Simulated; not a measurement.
# Pd, r2SCAN: a self-consistent calculation at fixed positions

Program: an electronic-structure code (development build), plane waves with its own PAW datasets. The system is an isolated atom, molecule or cluster in a periodic box.

## Input

Lengths are in Å, energies in eV and positions fractional. Keys for the starting density, mixing and convergence are left out.

```yaml
crystal:
  lattice:
    - [10.76486, 0.0, 0.0]
    - [0.0, 9.331016, 0.0]
    - [0.0, 0.0, 8.706956]
  atoms:
    - { symbol: Pd, position: [0.968949, 0.442538, 0.115019] }
kpoints:
  mp_grid: { grid: [1, 1, 1], shift: [0.0, 0.0, 0.0] }
magnetization:
  spin_polarized: false
scf:
  occupations: { method: fermi_dirac }
  lower_state_search: "off"
hamiltonian:
  pseudopotentials: { kind: paw }
  xc: r2scan
basis:
  ecutwfc: 500
```

## Result

- Free energy: -6981.6554 eV per cell, -6981.6554 eV per atom (its zero depends on the PAW datasets)
- Energy extrapolated to zero smearing: -6981.6437 eV per cell
- Valence electrons: 18
- k-points at the start of the run: 1
- Spin: not polarised

Electrons near each atom are the smooth valence density's integral over a sphere (radii in Å: Pd 1.40). The spheres may overlap, only waves up to 11 Å⁻¹ are summed, and the values aren't ionic charges.

| Atom | Electrons |
|---|---|
| Pd 1 | 17.04 |

Long-wave Fourier components of the smooth valence density, as its integral over the cell times exp(-iG·r), in electrons:

| h k l | d, Å | Re | Im |
|---|---|---|---|
| 1 0 0 | 10.765 | 17.0 | 3.37 |
| 0 1 0 | 9.331 | -16.0 | -6.06 |
| 0 0 1 | 8.707 | 12.8 | -11.3 |
| 1 1 0 | 7.051 | -14.1 | -8.75 |
| 1 -1 0 | 7.051 | -16.3 | 2.74 |
| 1 0 1 | 6.770 | 14.2 | -8.28 |
| 1 0 -1 | 6.770 | 9.99 | 13.1 |
| 0 1 1 | 6.366 | -15.2 | 5.76 |
| 0 1 -1 | 6.366 | -7.61 | -14.4 |
| 1 1 1 | 5.479 | -15.5 | 2.61 |
| 1 1 -1 | 5.479 | -4.53 | -15.1 |
| 1 -1 1 | 5.479 | -9.92 | 12.2 |
| 1 -1 -1 | 5.479 | -13.3 | -8.31 |
| 2 0 0 | 5.382 | 14.5 | 5.95 |

This state isn't known to be the ground state.
